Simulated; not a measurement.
# Ga8Fe2, PBE: a self-consistent calculation at fixed positions

Program: an electronic-structure code (development build), plane waves with its own PAW datasets. The cell is a known structure type with other elements put in, at an estimated volume. It was generated, and needn't be a real material.

## Input

Lengths are in Å, energies in eV and positions fractional. Keys for the starting density, mixing and convergence are left out.

```yaml
crystal:
  lattice:
    - [2.70356004, 5.49793242, -5.10613159]
    - [5.26682536, -2.74896621, 0.0]
    - [-2.70356004, 5.49793242, 5.10613159]
  atoms:
    - { symbol: Ga, position: [0.205, 0.26, 0.135] }
    - { symbol: Ga, position: [0.705, 0.26, 0.635] }
    - { symbol: Ga, position: [0.005, 0.74, 0.075] }
    - { symbol: Ga, position: [0.505, 0.74, 0.575] }
    - { symbol: Ga, position: [0.295, 0.22, 0.605] }
    - { symbol: Ga, position: [0.795, 0.22, 0.105] }
    - { symbol: Ga, position: [0.495, 0.78, 0.185] }
    - { symbol: Ga, position: [0.995, 0.78, 0.685] }
    - { symbol: Fe, position: [0.0, 0.0, 0.0], spin: 4.0 }
    - { symbol: Fe, position: [0.5, 0.0, 0.5], spin: 4.0 }
kpoints:
  mp_grid: { grid: [3, 4, 3], shift: [0.0, 0.5, 0.5] }
magnetization:
  spin_polarized: true
scf:
  occupations: { method: gaussian, width: 0.2192 }
hamiltonian:
  pseudopotentials: { kind: paw }
  xc: pbe
basis:
  ecutwfc: 420
```

## Result

- Free energy: -39211.3841 eV per cell, -3921.1384 eV per atom (its zero depends on the PAW datasets)
- Energy extrapolated to zero smearing: -39211.2588 eV per cell
- Valence electrons: 136
- k-points at the start of the run: 18
- Spin: collinear, with every site's spin moment under 0.01 μB

Electrons near each atom are the smooth valence density's integral over a sphere (radii in Å: Ga 1.40, Fe 1.40). The spheres may overlap, only waves up to 11 Å⁻¹ are summed, and the values aren't ionic charges.

| Atom | Electrons |
|---|---|
| Ga 1 | 12.15 |
| Ga 2 | 12.15 |
| Ga 3 | 12.14 |
| Ga 4 | 12.14 |
| Ga 5 | 12.11 |
| Ga 6 | 12.11 |
| Ga 7 | 12.11 |
| Ga 8 | 12.11 |
| Fe 9 | 17.25 |
| Fe 10 | 17.25 |

Long-wave Fourier components of the smooth valence density, as its integral over the cell times exp(-iG·r), in electrons:

| h k l | d, Å | Re | Im |
|---|---|---|---|
| 1 0 -1 | 5.106 | 52.6 | 0.00 |
| 1 -1 1 | 4.734 | 43.9 | 3.60 |
| 1 0 1 | 4.734 | 43.9 | 3.61 |
| 1 1 -1 | 4.707 | 43.9 | 0.00 |
| 0 1 0 | 4.655 | 33.4 | 0.00 |
| 2 0 0 | 3.975 | 32.9 | -0.02 |
| 0 1 -2 | 3.975 | 32.9 | 0.02 |
| 2 -1 0 | 3.121 | 24.1 | -64.1 |
| 0 0 2 | 3.121 | 24.1 | -64.1 |
| 0 2 -2 | 2.933 | 22.9 | -67.4 |
| 2 1 0 | 2.933 | 22.9 | 67.4 |
| 2 1 -2 | 2.877 | -34.4 | 0.00 |
| 1 -1 -1 | 2.841 | 0.89 | 0.00 |
| 2 -1 2 | 2.749 | -38.3 | 0.01 |

This state isn't known to be the ground state.
